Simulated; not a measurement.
# Ir4B4Ce2, PBE +U: a self-consistent calculation at fixed positions

Program: an electronic-structure code (development build), plane waves with its own PAW datasets. The cell is strained, with displaced atoms. It was generated, and needn't be a real material.

## Input

Lengths are in Å, energies in eV and positions fractional. Keys for the starting density, mixing and convergence are left out.

```yaml
crystal:
  lattice:
    - [0.015792, 4.720935, 3.05891]
    - [0.018615, -4.536932, 2.772192]
    - [5.349016, -0.093603, -2.885125]
  atoms:
    - { symbol: Ir, position: [0.738687, 0.483767, 0.986762], spin: 1.0 }
    - { symbol: Ir, position: [0.002156, 0.758267, 0.505679], spin: 1.0 }
    - { symbol: Ir, position: [0.255795, 0.510214, 0.018209], spin: 1.0 }
    - { symbol: Ir, position: [0.985777, 0.215639, 0.482845], spin: 1.0 }
    - { symbol: B, position: [0.693352, 0.796517, 0.250475], spin: 0.0 }
    - { symbol: B, position: [0.05603, 0.465591, 0.254035], spin: 0.0 }
    - { symbol: B, position: [0.310136, 0.191236, 0.753234], spin: 0.0 }
    - { symbol: B, position: [0.952848, 0.556726, 0.751019], spin: 0.0 }
    - { symbol: Ce, position: [0.367085, 0.129874, 0.243919], spin: 1.0 }
    - { symbol: Ce, position: [0.614172, 0.862536, 0.743849], spin: 1.0 }
kpoints:
  mp_grid: { grid: [4, 4, 4], shift: [0.5, 0.0, 0.0] }
magnetization:
  spin_polarized: true
scf:
  occupations: { method: fermi_dirac, width: 0.0433 }
hamiltonian:
  pseudopotentials: { kind: paw }
  xc: pbe
  hubbard:
    projectors: all-electron-ortho-atomic
    sites: [{ species: Ce, l: f, u_eff: 5.3 }]
basis:
  ecutwfc: 420
```

## Result

- Free energy: -61520.6720 eV per cell, -6152.0672 eV per atom (its zero depends on the PAW datasets)
- Energy extrapolated to zero smearing: -61520.6604 eV per cell
- Valence electrons: 104
- k-points at the start of the run: 32
- Spin: collinear
- Total spin moment of the cell: about 2.1 μB

Electrons near each atom are the smooth valence density's integral over a sphere (radii in Å: Ir 1.40, B 1.15, Ce 1.40). The spheres may overlap, only waves up to 11 Å⁻¹ are summed, and the values aren't ionic charges. The spin moments are the program's own, from other spheres that don't overlap.

| Atom | Electrons | Spin moment, μB |
|---|---|---|
| Ir 1 | 16.53 | -0.01 |
| Ir 2 | 16.69 | 0.00 |
| Ir 3 | 16.50 | 0.00 |
| Ir 4 | 16.58 | 0.00 |
| B 5 | 3.45 | 0.00 |
| B 6 | 3.30 | 0.00 |
| B 7 | 3.28 | 0.00 |
| B 8 | 3.18 | 0.00 |
| Ce 9 | 9.41 | 0.98 |
| Ce 10 | 9.39 | 0.98 |

Long-wave Fourier components of the smooth valence density, as its integral over the cell times exp(-iG·r), in electrons:

| h k l | d, Å | Re | Im |
|---|---|---|---|
| 0 0 1 | 5.366 | -0.08 | -1.48 |
| 1 -1 0 | 4.622 | 1.89 | -0.38 |
| 1 0 0 | 4.602 | 16.8 | 0.24 |
| 1 0 -1 | 4.569 | -17.4 | 0.20 |
| 0 1 0 | 4.393 | -15.3 | 0.34 |
| 0 1 -1 | 4.360 | -19.4 | -1.40 |
| 1 -1 -1 | 3.504 | 0.86 | 0.18 |
| 1 -1 1 | 3.500 | -5.80 | -0.97 |
| 1 0 1 | 2.936 | -26.9 | -2.08 |
| 1 1 -1 | 2.911 | -2.02 | -0.17 |
| 1 0 -2 | 2.910 | 26.7 | -0.64 |
| 0 1 1 | 2.881 | -27.3 | -0.81 |
| 0 1 -2 | 2.853 | -23.0 | -0.80 |
| 2 -1 0 | 2.709 | 9.55 | -0.08 |

This state isn't known to be the ground state. An open f shell has many self-consistent states, and a run often ends in a higher one.
